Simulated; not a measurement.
# YSn3, a composed functional: a self-consistent calculation at fixed positions

Program: an electronic-structure code (development build), plane waves with its own PAW datasets. The cell is a crystal's, with a point defect. It was generated, and needn't be a real material.

## Input

Lengths are in Å, energies in eV and positions fractional. Keys for the starting density, mixing and convergence are left out.

```yaml
crystal:
  lattice:
    - [4.676102, -0.031603, -0.070625]
    - [-0.031603, 4.771676, 0.01186]
    - [-0.070625, 0.01186, 4.781784]
  atoms:
    - { symbol: "Y", position: [0.010861, 0.501393, 0.509799] }
    - { symbol: Sn, position: [0.500154, 0.004898, 0.502214] }
    - { symbol: Sn, position: [0.495668, 0.50471, 9.4e-05] }
    - { symbol: Sn, position: [0.00472, 0.995985, 0.004998] }
kpoints:
  mp_grid: { grid: [4, 4, 4], shift: [0.5, 0.0, 0.0] }
magnetization:
  spin_polarized: false
scf:
  occupations: { method: fermi_dirac }
  lower_state_search: "off"
hamiltonian:
  pseudopotentials: { kind: paw }
  xc: { exchange: { rpw86: 0.23, slater: 0.77 }, correlation: pbe }
basis:
  ecutwfc: 420
```

## Result

- Free energy: -21387.6860 eV per cell, -5346.9215 eV per atom (its zero depends on the PAW datasets)
- Energy extrapolated to zero smearing: -21387.6480 eV per cell
- Valence electrons: 53
- k-points at the start of the run: 32
- Spin: not polarised

Electrons near each atom are the smooth valence density's integral over a sphere (radii in Å: Y 1.40, Sn 1.40). The spheres may overlap, only waves up to 11 Å⁻¹ are summed, and the values aren't ionic charges.

| Atom | Electrons |
|---|---|
| Y 1 | 8.81 |
| Sn 2 | 12.19 |
| Sn 3 | 12.19 |
| Sn 4 | 12.20 |

Long-wave Fourier components of the smooth valence density, as its integral over the cell times exp(-iG·r), in electrons:

| h k l | d, Å | Re | Im |
|---|---|---|---|
| 0 0 1 | 4.780 | 3.18 | 0.29 |
| 0 1 0 | 4.771 | 3.17 | 0.33 |
| 1 0 0 | 4.674 | -3.19 | -1.14 |
| 1 0 -1 | 3.393 | 3.11 | -0.07 |
| 0 1 1 | 3.385 | -3.10 | 0.20 |
| 0 1 -1 | 3.369 | -3.12 | 1.22 |
| 1 -1 0 | 3.361 | 3.10 | 0.11 |
| 1 1 0 | 3.317 | 3.14 | 0.67 |
| 1 0 1 | 3.293 | 3.16 | -0.15 |
| 1 -1 -1 | 2.782 | 27.4 | 0.60 |
| 1 1 -1 | 2.748 | 27.1 | -0.02 |
| 1 -1 1 | 2.718 | 26.7 | -0.66 |
| 1 1 1 | 2.703 | 26.5 | -1.25 |
| 0 0 2 | 2.390 | 23.2 | -1.06 |

This state isn't known to be the ground state.
